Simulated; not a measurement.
# Cu2Fe2S4Hg, PBE: a self-consistent calculation at fixed positions

Program: an electronic-structure code (development build), plane waves with its own PAW datasets. The cell is a crystal's, with a point defect. It was generated, and needn't be a real material.

## Input

Lengths are in Å, energies in eV and positions fractional. Keys for the starting density, mixing and convergence are left out.

```yaml
crystal:
  lattice:
    - [0.004965, 5.586189, -0.001227]
    - [5.596754, 0.004965, -0.002483]
    - [2.803305, 2.796786, -5.512842]
  atoms:
    - { symbol: Cu, position: [0.003261, 0.992511, 0.003771] }
    - { symbol: Cu, position: [0.751355, 0.256747, 0.499005] }
    - { symbol: Fe, position: [0.523256, 0.484385, 0.998818] }
    - { symbol: Fe, position: [0.246123, 0.754609, 0.509629] }
    - { symbol: S, position: [0.389242, 0.380154, 0.739445] }
    - { symbol: S, position: [0.605351, 0.136969, 0.251993] }
    - { symbol: S, position: [0.892808, 0.873581, 0.743763] }
    - { symbol: S, position: [0.13523, 0.618002, 0.252648] }
    - { symbol: Hg, position: [0.432868, 0.030595, 0.002286] }
kpoints:
  mp_grid: { grid: [4, 4, 3], shift: [0.0, 0.0, 0.0] }
magnetization:
  spin_polarized: false
scf:
  occupations: { method: fermi_dirac }
  lower_state_search: "off"
hamiltonian:
  pseudopotentials: { kind: paw }
  xc: pbe
basis:
  ecutwfc: 420
```

## Result

- Free energy: -39629.5903 eV per cell, -4403.2878 eV per atom (its zero depends on the PAW datasets)
- Energy extrapolated to zero smearing: -39629.3967 eV per cell
- Valence electrons: 114
- k-points at the start of the run: 26
- Spin: not polarised

Electrons near each atom are the smooth valence density's integral over a sphere (radii in Å: Cu 1.40, Fe 1.40, S 1.32, Hg 1.40). The spheres may overlap, only waves up to 11 Å⁻¹ are summed, and the values aren't ionic charges.

| Atom | Electrons |
|---|---|
| Cu 1 | 18.53 |
| Cu 2 | 18.45 |
| Fe 3 | 15.64 |
| Fe 4 | 15.52 |
| S 5 | 5.70 |
| S 6 | 5.45 |
| S 7 | 5.36 |
| S 8 | 5.45 |
| Hg 9 | 19.15 |

Long-wave Fourier components of the smooth valence density, as its integral over the cell times exp(-iG·r), in electrons:

| h k l | d, Å | Re | Im |
|---|---|---|---|
| 0 0 1 | 5.511 | 16.4 | 0.20 |
| 0 1 1 | 4.992 | 18.3 | -0.98 |
| 0 1 0 | 4.989 | 18.5 | -7.04 |
| 1 0 1 | 4.984 | -11.9 | -7.71 |
| 1 0 0 | 4.982 | -11.8 | -2.66 |
| 1 1 1 | 3.957 | -14.5 | -1.66 |
| 1 -1 0 | 3.950 | -12.4 | -15.1 |
| 1 1 2 | 3.216 | 40.5 | -17.0 |
| 1 1 0 | 3.213 | 41.4 | 7.61 |
| 1 -1 -1 | 3.211 | 42.0 | -21.0 |
| 1 -1 1 | 3.210 | 42.3 | 0.42 |
| 0 1 2 | 3.073 | 17.0 | -7.11 |
| 1 0 2 | 3.070 | -9.34 | -0.62 |
| 0 1 -1 | 3.070 | 17.0 | 0.72 |

This state isn't known to be the ground state.
